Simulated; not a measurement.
# La3Rh4Be4, r2SCAN: a self-consistent calculation at fixed positions

Program: an electronic-structure code (development build), plane waves with its own PAW datasets. The cell is a crystal's, with a point defect. It was generated, and needn't be a real material.

## Input

Lengths are in Å, energies in eV and positions fractional. Keys for the starting density, mixing and convergence are left out.

```yaml
crystal:
  lattice:
    - [7.054876, -0.091999, -0.075312]
    - [-0.056144, 4.285733, 0.051688]
    - [-0.087922, 0.098879, 7.883386]
  atoms:
    - { symbol: La, position: [0.03708, 0.257448, 0.694592] }
    - { symbol: La, position: [0.46507, 0.773805, 0.171974] }
    - { symbol: La, position: [0.958451, 0.745064, 0.318436] }
    - { symbol: Rh, position: [0.267929, 0.233309, 0.38343] }
    - { symbol: Rh, position: [0.238556, 0.756794, 0.878083] }
    - { symbol: Rh, position: [0.747012, 0.227256, 0.127523] }
    - { symbol: Rh, position: [0.749063, 0.769375, 0.615773] }
    - { symbol: Be, position: [0.135664, 0.23596, 0.048908] }
    - { symbol: Be, position: [0.371134, 0.744746, 0.565747] }
    - { symbol: Be, position: [0.634412, 0.262508, 0.444239] }
    - { symbol: Be, position: [0.869414, 0.74903, 0.942293] }
kpoints:
  mp_grid: { grid: [3, 4, 3], shift: [0.0, 0.5, 0.5] }
magnetization:
  spin_polarized: false
scf:
  occupations: { method: fermi_dirac }
  lower_state_search: "off"
hamiltonian:
  pseudopotentials: { kind: paw }
  xc: r2scan
basis:
  ecutwfc: 500
```

## Result

- Free energy: -44829.2877 eV per cell, -4075.3898 eV per atom (its zero depends on the PAW datasets)
- Energy extrapolated to zero smearing: -44829.1956 eV per cell
- Valence electrons: 109
- k-points at the start of the run: 18
- Spin: not polarised

Electrons near each atom are the smooth valence density's integral over a sphere (radii in Å: La 1.40, Rh 1.40, Be 1.31). The spheres may overlap, only waves up to 11 Å⁻¹ are summed, and the values aren't ionic charges.

| Atom | Electrons |
|---|---|
| La 1 | 8.28 |
| La 2 | 8.30 |
| La 3 | 8.31 |
| Rh 4 | 16.25 |
| Rh 5 | 16.21 |
| Rh 6 | 16.23 |
| Rh 7 | 16.18 |
| Be 8 | 1.52 |
| Be 9 | 1.43 |
| Be 10 | 1.50 |
| Be 11 | 1.47 |

Long-wave Fourier components of the smooth valence density, as its integral over the cell times exp(-iG·r), in electrons:

| h k l | d, Å | Re | Im |
|---|---|---|---|
| 0 0 1 | 7.880 | -3.78 | -8.15 |
| 1 0 0 | 7.052 | 7.52 | -1.53 |
| 1 0 -1 | 5.312 | -7.13 | -10.3 |
| 1 0 1 | 5.200 | -0.64 | 7.07 |
| 0 1 0 | 4.284 | 6.03 | 6.34 |
| 0 0 2 | 3.940 | -5.88 | -4.04 |
| 0 1 1 | 3.802 | -20.4 | 0.87 |
| 0 1 -1 | 3.726 | 20.8 | 4.10 |
| 1 -1 0 | 3.704 | 0.23 | 3.88 |
| 1 1 0 | 3.620 | -2.57 | -1.32 |
| 2 0 0 | 3.526 | -34.8 | 2.75 |
| 1 0 -2 | 3.471 | -47.8 | -4.54 |
| 1 0 2 | 3.409 | 39.2 | 4.20 |
| 1 -1 -1 | 3.394 | -28.3 | 1.53 |

This state isn't known to be the ground state.
